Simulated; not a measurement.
# F12Ir4Se, PBE: a self-consistent calculation at fixed positions

Program: an electronic-structure code (development build), plane waves with its own PAW datasets. The cell is a crystal's, with a point defect. It was generated, and needn't be a real material.

## Input

Lengths are in Å, energies in eV and positions fractional. Keys for the starting density, mixing and convergence are left out.

```yaml
crystal:
  lattice:
    - [-2.738594, 4.05831, 0.182092]
    - [2.763812, 0.404323, 9.109845]
    - [2.916724, 4.184508, 0.139465]
  atoms:
    - { symbol: F, position: [0.24834, 0.070018, 0.48527] }
    - { symbol: F, position: [0.754301, 0.058231, 0.984117] }
    - { symbol: F, position: [0.95516, 0.395104, 0.817141] }
    - { symbol: F, position: [0.442202, 0.432133, 0.296973] }
    - { symbol: F, position: [0.717173, 0.913504, 0.565111] }
    - { symbol: F, position: [0.234143, 0.907345, 0.001784] }
    - { symbol: F, position: [0.047109, 0.590059, 0.190898] }
    - { symbol: F, position: [0.587343, 0.563846, 0.723919] }
    - { symbol: Ir, position: [0.069173, 0.066213, 0.250191] }
    - { symbol: Ir, position: [0.232092, 0.4207, 0.0199] }
    - { symbol: Ir, position: [0.948689, 0.916676, 0.772599] }
    - { symbol: Ir, position: [0.801943, 0.587395, 0.951159] }
    - { symbol: F, position: [0.366204, 0.243565, 0.930448] }
    - { symbol: F, position: [0.918044, 0.235415, 0.35682] }
    - { symbol: F, position: [0.617523, 0.729981, 0.108112] }
    - { symbol: F, position: [0.077693, 0.759829, 0.686768] }
    - { symbol: Se, position: [0.453256, 0.879745, 0.328786] }
kpoints:
  mp_grid: { grid: [4, 2, 4], shift: [0.0, 0.5, 0.5] }
magnetization:
  spin_polarized: false
scf:
  occupations: { method: fermi_dirac }
  lower_state_search: "off"
hamiltonian:
  pseudopotentials: { kind: paw }
  xc: pbe
basis:
  ecutwfc: 420
```

## Result

- Free energy: -62881.7115 eV per cell, -3698.9242 eV per atom (its zero depends on the PAW datasets)
- Energy extrapolated to zero smearing: -62881.5902 eV per cell
- Valence electrons: 168
- k-points at the start of the run: 16
- Spin: not polarised

Electrons near each atom are the smooth valence density's integral over a sphere (radii in Å: F 0.96, Ir 1.40, Se 1.40). The spheres may overlap, only waves up to 11 Å⁻¹ are summed, and the values aren't ionic charges.

| Atom | Electrons |
|---|---|
| F 1 | 7.00 |
| F 2 | 6.71 |
| F 3 | 6.68 |
| F 4 | 6.68 |
| F 5 | 6.90 |
| F 6 | 6.71 |
| F 7 | 6.71 |
| F 8 | 6.81 |
| Ir 9 | 16.75 |
| Ir 10 | 16.17 |
| Ir 11 | 17.31 |
| Ir 12 | 16.74 |
| F 13 | 6.73 |
| F 14 | 6.72 |
| F 15 | 6.82 |
| F 16 | 7.01 |
| Se 17 | 15.18 |

Long-wave Fourier components of the smooth valence density, as its integral over the cell times exp(-iG·r), in electrons:

| h k l | d, Å | Re | Im |
|---|---|---|---|
| 0 1 0 | 9.110 | 12.6 | 13.7 |
| 0 1 1 | 4.637 | -37.0 | -9.77 |
| 0 0 1 | 4.569 | 27.8 | -7.34 |
| 0 2 0 | 4.555 | 31.3 | 14.7 |
| 1 0 0 | 4.485 | 19.8 | -5.16 |
| 1 -1 0 | 4.368 | 25.6 | 1.92 |
| 1 0 1 | 4.109 | -11.1 | 14.0 |
| 1 1 1 | 3.859 | -36.2 | 13.3 |
| 0 2 1 | 3.801 | -1.63 | -5.90 |
| 1 1 0 | 3.751 | -7.91 | -10.5 |
| 0 1 -1 | 3.691 | -15.0 | 6.21 |
| 1 -1 1 | 3.643 | 25.4 | 4.65 |
| 1 -2 0 | 3.553 | -9.04 | 10.3 |
| 1 2 1 | 3.175 | -13.3 | 6.42 |

This state isn't known to be the ground state.
